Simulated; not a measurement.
# Rb3Se2Sn8H, PBE: a self-consistent calculation at fixed positions

Program: an electronic-structure code (development build), plane waves with its own PAW datasets. The cell is a known structure type with other elements put in, at an estimated volume. It was generated, and needn't be a real material.

## Input

Lengths are in Å, energies in eV and positions fractional. Keys for the starting density, mixing and convergence are left out.

```yaml
crystal:
  lattice:
    - [6.211529, 3.640421, 0.0]
    - [6.211529, -3.640421, 0.0]
    - [3.680014, 0.0, -8.90632]
  atoms:
    - { symbol: Rb, position: [0.0, 0.0, 0.0] }
    - { symbol: Rb, position: [0.19761, 0.19761, 0.39275] }
    - { symbol: Rb, position: [0.80239, 0.80239, 0.60725] }
    - { symbol: Se, position: [0.42686, 0.42686, 0.76527] }
    - { symbol: Se, position: [0.57314, 0.57314, 0.23473] }
    - { symbol: Sn, position: [0.6978, 0.27512, 0.30896] }
    - { symbol: Sn, position: [0.72488, 0.3022, 0.69104] }
    - { symbol: Sn, position: [0.3022, 0.72488, 0.69104] }
    - { symbol: Sn, position: [0.27512, 0.6978, 0.30896] }
    - { symbol: Sn, position: [0.3905, 0.3905, 0.9789] }
    - { symbol: Sn, position: [0.6095, 0.6095, 0.0211] }
    - { symbol: Sn, position: [0.28748, 0.28748, 0.7374] }
    - { symbol: Sn, position: [0.71252, 0.71252, 0.2626] }
    - { symbol: H, position: [0.5, 0.5, 0.0] }
kpoints:
  mp_grid: { grid: [3, 3, 2], shift: [0.5, 0.5, 0.5] }
magnetization:
  spin_polarized: false
scf:
  occupations: { method: fermi_dirac }
  lower_state_search: "off"
hamiltonian:
  pseudopotentials: { kind: paw }
  xc: pbe
basis:
  ecutwfc: 420
```

## Result

- Free energy: -68888.3514 eV per cell, -4920.5965 eV per atom (its zero depends on the PAW datasets)
- Energy extrapolated to zero smearing: -68888.2598 eV per cell
- Valence electrons: 172
- k-points at the start of the run: 6
- Spin: not polarised

Electrons near each atom are the smooth valence density's integral over a sphere (radii in Å: Rb 1.40, Se 1.40, Sn 1.40, H 0.66). The spheres may overlap, only waves up to 11 Å⁻¹ are summed, and the values aren't ionic charges.

| Atom | Electrons |
|---|---|
| Rb 1 | 7.48 |
| Rb 2 | 7.49 |
| Rb 3 | 7.49 |
| Se 4 | 19.33 |
| Se 5 | 19.33 |
| Sn 6 | 13.30 |
| Sn 7 | 13.30 |
| Sn 8 | 13.30 |
| Sn 9 | 13.30 |
| Sn 10 | 13.41 |
| Sn 11 | 13.41 |
| Sn 12 | 13.28 |
| Sn 13 | 13.28 |
| H 14 | 1.04 |

Long-wave Fourier components of the smooth valence density, as its integral over the cell times exp(-iG·r), in electrons:

| h k l | d, Å | Re | Im |
|---|---|---|---|
| 0 0 1 | 8.906 | 4.21 | 0.00 |
| 0 1 0 | 6.149 | -50.3 | 0.00 |
| 1 0 0 | 6.149 | -50.3 | 0.00 |
| 1 1 1 | 5.975 | -26.8 | 0.00 |
| 1 1 0 | 5.741 | 43.7 | 0.00 |
| 0 1 1 | 5.627 | 14.7 | 0.00 |
| 1 0 1 | 5.627 | 14.7 | 0.00 |
| 0 1 -1 | 4.636 | -38.8 | 0.00 |
| 1 0 -1 | 4.636 | -38.8 | 0.00 |
| 0 0 2 | 4.453 | -48.0 | 0.00 |
| 1 1 2 | 4.433 | -24.8 | 0.00 |
| 1 1 -1 | 4.156 | 35.7 | 0.00 |
| 0 1 2 | 4.018 | 37.7 | 0.00 |
| 1 0 2 | 4.018 | 37.7 | 0.00 |

This state isn't known to be the ground state.
